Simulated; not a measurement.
# Li8Sn3GdZn4, PBE: a self-consistent calculation at fixed positions

Program: an electronic-structure code (development build), plane waves with its own PAW datasets. The cell is a crystal's, with a point defect. It was generated, and needn't be a real material.

## Input

Lengths are in Å, energies in eV and positions fractional. Keys for the starting density, mixing and convergence are left out.

```yaml
crystal:
  lattice:
    - [-3.197033, 3.519697, 6.521788]
    - [3.377163, -3.151328, 6.427668]
    - [3.235434, 3.283849, 0.137125]
  atoms:
    - { symbol: Li, position: [0.132161, 0.110829, 0.492761] }
    - { symbol: Li, position: [0.114932, 0.600743, 0.998937] }
    - { symbol: Li, position: [0.622426, 0.106424, 0.964032] }
    - { symbol: Li, position: [0.614869, 0.613172, 0.536025] }
    - { symbol: Li, position: [0.3775, 0.389292, 0.489466] }
    - { symbol: Li, position: [0.364564, 0.883034, 0.001747] }
    - { symbol: Li, position: [0.879392, 0.363797, 0.001643] }
    - { symbol: Li, position: [0.87531, 0.875384, 0.462996] }
    - { symbol: Sn, position: [0.995855, 0.006814, 0.990471] }
    - { symbol: Sn, position: [0.001508, 0.50507, 0.497922] }
    - { symbol: Sn, position: [0.49837, 0.99872, 0.468344] }
    - { symbol: Gd, position: [0.483988, 0.509691, 0.99393] }
    - { symbol: Zn, position: [0.263265, 0.252104, 0.006425] }
    - { symbol: Zn, position: [0.257117, 0.758833, 0.497368] }
    - { symbol: Zn, position: [0.769085, 0.242283, 0.525482] }
    - { symbol: Zn, position: [0.721845, 0.767282, 0.014383] }
kpoints:
  mp_grid: { grid: [3, 3, 4], shift: [0.0, 0.0, 0.0] }
magnetization:
  spin_polarized: false
scf:
  occupations: { method: fermi_dirac }
  lower_state_search: "off"
hamiltonian:
  pseudopotentials: { kind: paw }
  xc: pbe
basis:
  ecutwfc: 420
```

## Result

- Free energy: -42313.7052 eV per cell, -2644.6066 eV per atom (its zero depends on the PAW datasets)
- Energy extrapolated to zero smearing: -42313.1892 eV per cell
- Valence electrons: 132
- k-points at the start of the run: 19
- Spin: not polarised

Electrons near each atom are the smooth valence density's integral over a sphere (radii in Å: Li 1.40, Sn 1.40, Gd 1.40, Zn 1.40). The spheres may overlap, only waves up to 11 Å⁻¹ are summed, and the values aren't ionic charges.

| Atom | Electrons |
|---|---|
| Li 1 | 2.86 |
| Li 2 | 2.87 |
| Li 3 | 2.89 |
| Li 4 | 2.85 |
| Li 5 | 2.85 |
| Li 6 | 2.89 |
| Li 7 | 2.81 |
| Li 8 | 2.81 |
| Sn 9 | 12.25 |
| Sn 10 | 12.23 |
| Sn 11 | 12.26 |
| Gd 12 | 15.97 |
| Zn 13 | 11.10 |
| Zn 14 | 11.14 |
| Zn 15 | 11.09 |
| Zn 16 | 11.09 |

Long-wave Fourier components of the smooth valence density, as its integral over the cell times exp(-iG·r), in electrons:

| h k l | d, Å | Re | Im |
|---|---|---|---|
| 1 0 0 | 7.656 | -5.50 | -2.03 |
| 0 1 0 | 7.514 | -1.25 | 0.78 |
| 1 1 0 | 6.465 | 3.39 | -0.94 |
| 1 -1 0 | 4.682 | 2.54 | 6.74 |
| 0 0 1 | 4.603 | 3.29 | -0.75 |
| 1 0 1 | 4.029 | -7.38 | 0.61 |
| 0 1 1 | 3.967 | -0.04 | -2.65 |
| 2 1 0 | 3.945 | 0.96 | -0.70 |
| 1 2 0 | 3.886 | -1.32 | -1.98 |
| 0 1 -1 | 3.885 | -4.78 | 1.53 |
| 1 0 -1 | 3.866 | -3.94 | -1.93 |
| 1 1 1 | 3.860 | 3.33 | 7.60 |
| 2 0 0 | 3.828 | 5.09 | 4.46 |
| 0 2 0 | 3.757 | 6.10 | -0.25 |

This state isn't known to be the ground state.
